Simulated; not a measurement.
# Rb2F6Ge, a composed functional: a self-consistent calculation at fixed positions

Program: an electronic-structure code (development build), plane waves with its own PAW datasets. The cell matches entry 4124692 of the Crystallography Open Database, at 1.015 times its volume per atom.

## Input

Lengths are in Å, energies in eV and positions fractional. Keys for the starting density, mixing and convergence are left out.

```yaml
crystal:
  lattice:
    - [5.848913, 0.0, 0.0]
    - [-2.924456, 5.065309, 0.0]
    - [0.0, 0.0, 4.813796]
  atoms:
    - { symbol: Rb, position: [0.3333, 0.6667, 0.695] }
    - { symbol: Rb, position: [0.6667, 0.3333, 0.305] }
    - { symbol: F, position: [0.144, 0.856, 0.213] }
    - { symbol: F, position: [0.144, 0.288, 0.213] }
    - { symbol: F, position: [0.712, 0.856, 0.213] }
    - { symbol: F, position: [0.856, 0.144, 0.787] }
    - { symbol: F, position: [0.288, 0.144, 0.787] }
    - { symbol: F, position: [0.856, 0.712, 0.787] }
    - { symbol: Ge, position: [0.0, 0.0, 0.0] }
kpoints:
  mp_grid: { grid: [4, 4, 4], shift: [0.0, 0.0, 0.5] }
magnetization:
  spin_polarized: false
scf:
  occupations: { method: fermi_dirac, width: 0.025 }
  lower_state_search: "off"
hamiltonian:
  pseudopotentials: { kind: paw }
  xc:
    exchange: { pbe: { weight: 1.0, kappa: 0.562, mu: 0.1013 } }
    correlation: pbesol
basis:
  ecutwfc: 420
```

## Result

- Free energy: -15438.3395 eV per cell, -1715.3711 eV per atom (its zero depends on the PAW datasets)
- Energy extrapolated to zero smearing: -15438.3395 eV per cell
- Valence electrons: 74
- k-points at the start of the run: 20
- Spin: not polarised

Electrons near each atom are the smooth valence density's integral over a sphere (radii in Å: Rb 1.40, F 0.96, Ge 1.40). The spheres may overlap, only waves up to 11 Å⁻¹ are summed, and the values aren't ionic charges.

| Atom | Electrons |
|---|---|
| Rb 1 | 7.46 |
| Rb 2 | 7.46 |
| F 3 | 6.74 |
| F 4 | 6.74 |
| F 5 | 6.74 |
| F 6 | 6.74 |
| F 7 | 6.74 |
| F 8 | 6.74 |
| Ge 9 | 15.69 |

Long-wave Fourier components of the smooth valence density, as its integral over the cell times exp(-iG·r), in electrons:

| h k l | d, Å | Re | Im |
|---|---|---|---|
| 0 1 0 | 5.065 | 18.1 | 0.00 |
| 1 0 0 | 5.065 | 18.1 | 0.00 |
| 1 -1 0 | 5.065 | 18.1 | 0.00 |
| 0 0 1 | 4.814 | 16.1 | 0.00 |
| 0 1 1 | 3.489 | 13.3 | 0.00 |
| 0 1 -1 | 3.489 | 15.7 | 0.00 |
| 1 0 1 | 3.489 | 15.7 | 0.00 |
| 1 0 -1 | 3.489 | 13.3 | 0.00 |
| 1 -1 1 | 3.489 | 13.3 | 0.00 |
| 1 -1 -1 | 3.489 | 15.7 | 0.00 |
| 1 1 0 | 2.925 | 8.46 | 0.00 |
| 1 -2 0 | 2.925 | 8.46 | 0.00 |
| 2 -1 0 | 2.925 | 8.46 | 0.00 |
| 0 2 0 | 2.533 | -8.08 | 0.00 |

This state isn't known to be the ground state.
